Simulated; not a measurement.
# FeS2Sm, r2SCAN: a self-consistent calculation at fixed positions

Program: an electronic-structure code (development build), plane waves with its own PAW datasets. The cell is a known structure type with other elements put in, at an estimated volume. It was generated, and needn't be a real material.

## Input

Lengths are in Å, energies in eV and positions fractional. Keys for the starting density, mixing and convergence are left out.

```yaml
crystal:
  lattice:
    - [1.73174408, 2.99946765, 0.0]
    - [-1.73174408, 2.99946765, 0.0]
    - [0.0, -1.99964174, 7.25269557]
  atoms:
    - { symbol: Fe, position: [0.0, 0.0, 0.0], spin: 4.0 }
    - { symbol: S, position: [0.61, 0.61, 0.83], spin: 0.0 }
    - { symbol: Sm, position: [0.83, 0.83, 0.49], spin: -5.0 }
    - { symbol: S, position: [0.4, 0.4, 0.2], spin: 0.0 }
kpoints:
  mp_grid: { grid: [6, 6, 3], shift: [0.0, 0.0, 0.5] }
magnetization:
  spin_polarized: true
scf:
  occupations: { method: fermi_dirac }
hamiltonian:
  pseudopotentials: { kind: paw }
  xc: r2scan
basis:
  ecutwfc: 500
```

## Result

- Free energy: -14559.8560 eV per cell, -3639.9640 eV per atom (its zero depends on the PAW datasets)
- Energy extrapolated to zero smearing: -14559.7963 eV per cell
- Valence electrons: 44
- k-points at the start of the run: 56 (the crystal's symmetry wasn't imposed)
- Spin: collinear
- Total spin moment of the cell: about -2.0 μB

Electrons near each atom are the smooth valence density's integral over a sphere (radii in Å: Fe 1.40, S 1.32, Sm 1.40). The spheres may overlap, only waves up to 11 Å⁻¹ are summed, and the values aren't ionic charges. The spin moments are the program's own, from other spheres that don't overlap.

| Atom | Electrons | Spin moment, μB |
|---|---|---|
| Fe 1 | 15.48 | 3.53 |
| S 2 | 5.54 | 0.23 |
| Sm 3 | 13.80 | -5.73 |
| S 4 | 5.53 | 0.20 |

Long-wave Fourier components of the smooth valence density, as its integral over the cell times exp(-iG·r), in electrons:

| h k l | d, Å | Re | Im |
|---|---|---|---|
| 0 0 1 | 7.253 | 5.04 | -1.28 |
| 0 0 2 | 3.626 | 17.8 | 2.24 |
| 1 0 0 | 2.971 | 11.3 | 7.71 |
| 0 1 0 | 2.971 | 11.3 | 7.72 |
| 1 1 -1 | 2.971 | 11.3 | -7.72 |
| 0 1 -1 | 2.892 | 7.83 | -7.04 |
| 1 0 -1 | 2.892 | 7.82 | -7.05 |
| 1 1 0 | 2.892 | 7.83 | 7.04 |
| 0 1 1 | 2.627 | 3.66 | -6.42 |
| 1 0 1 | 2.627 | 3.65 | -6.41 |
| 1 1 -2 | 2.627 | 3.66 | 6.42 |
| 1 1 1 | 2.470 | 17.5 | -6.27 |
| 0 1 -2 | 2.470 | 17.5 | 6.27 |
| 1 0 -2 | 2.470 | 17.5 | 6.29 |

This state isn't known to be the ground state. An open f shell has many self-consistent states, and a run often ends in a higher one.
